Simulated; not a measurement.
# CaIn, a composed functional: a self-consistent calculation at fixed positions

Program: an electronic-structure code (development build), plane waves with its own PAW datasets. The cell is a known structure type with other elements put in, then strained and with its atoms displaced. It was generated, and needn't be a real material.

## Input

Lengths are in Å, energies in eV and positions fractional. Keys for the starting density, mixing and convergence are left out.

```yaml
crystal:
  lattice:
    - [0.008077, 3.02862, 3.015786]
    - [3.055639, -0.019805, 3.043668]
    - [3.037485, 3.038349, -0.001652]
  atoms:
    - { symbol: Ca, position: [0.016135, 0.037916, 0.001772] }
    - { symbol: In, position: [0.510527, 0.500073, 0.489679] }
kpoints:
  mp_grid: { grid: [5, 5, 5], shift: [0.5, 0.5, 0.5] }
magnetization:
  spin_polarized: false
scf:
  occupations: { method: fermi_dirac, width: 0.0282 }
  lower_state_search: "off"
hamiltonian:
  pseudopotentials: { kind: paw }
  xc: { exchange: { rpw86: 0.7, slater: 0.3 }, correlation: pbe }
basis:
  ecutwfc: 420
```

## Result

- Free energy: -7383.0852 eV per cell, -3691.5426 eV per atom (its zero depends on the PAW datasets)
- Energy extrapolated to zero smearing: -7383.0839 eV per cell
- Valence electrons: 23
- k-points at the start of the run: 63
- Spin: not polarised

Electrons near each atom are the smooth valence density's integral over a sphere (radii in Å: Ca 1.40, In 1.40). The spheres may overlap, only waves up to 11 Å⁻¹ are summed, and the values aren't ionic charges.

| Atom | Electrons |
|---|---|
| Ca 1 | 8.54 |
| In 2 | 11.55 |

Long-wave Fourier components of the smooth valence density, as its integral over the cell times exp(-iG·r), in electrons:

| h k l | d, Å | Re | Im |
|---|---|---|---|
| 0 1 0 | 3.534 | -2.43 | -1.50 |
| 0 0 1 | 3.506 | -2.22 | -0.62 |
| 1 1 1 | 3.504 | -2.65 | -2.16 |
| 1 0 0 | 3.491 | -2.25 | -0.07 |
| 1 0 1 | 3.043 | 13.2 | -0.63 |
| 0 1 1 | 3.042 | 13.0 | -0.87 |
| 1 1 0 | 3.030 | 12.8 | -2.35 |
| 0 1 -1 | 2.158 | 9.15 | -1.24 |
| 1 2 1 | 2.156 | 8.58 | -2.24 |
| 1 -1 0 | 2.155 | 9.20 | 0.20 |
| 1 1 2 | 2.148 | 8.95 | -1.08 |
| 1 0 -1 | 2.138 | 9.08 | -1.03 |
| 2 1 1 | 2.137 | 8.75 | -2.08 |
| 1 -1 1 | 1.842 | -0.99 | 0.42 |

This state isn't known to be the ground state.
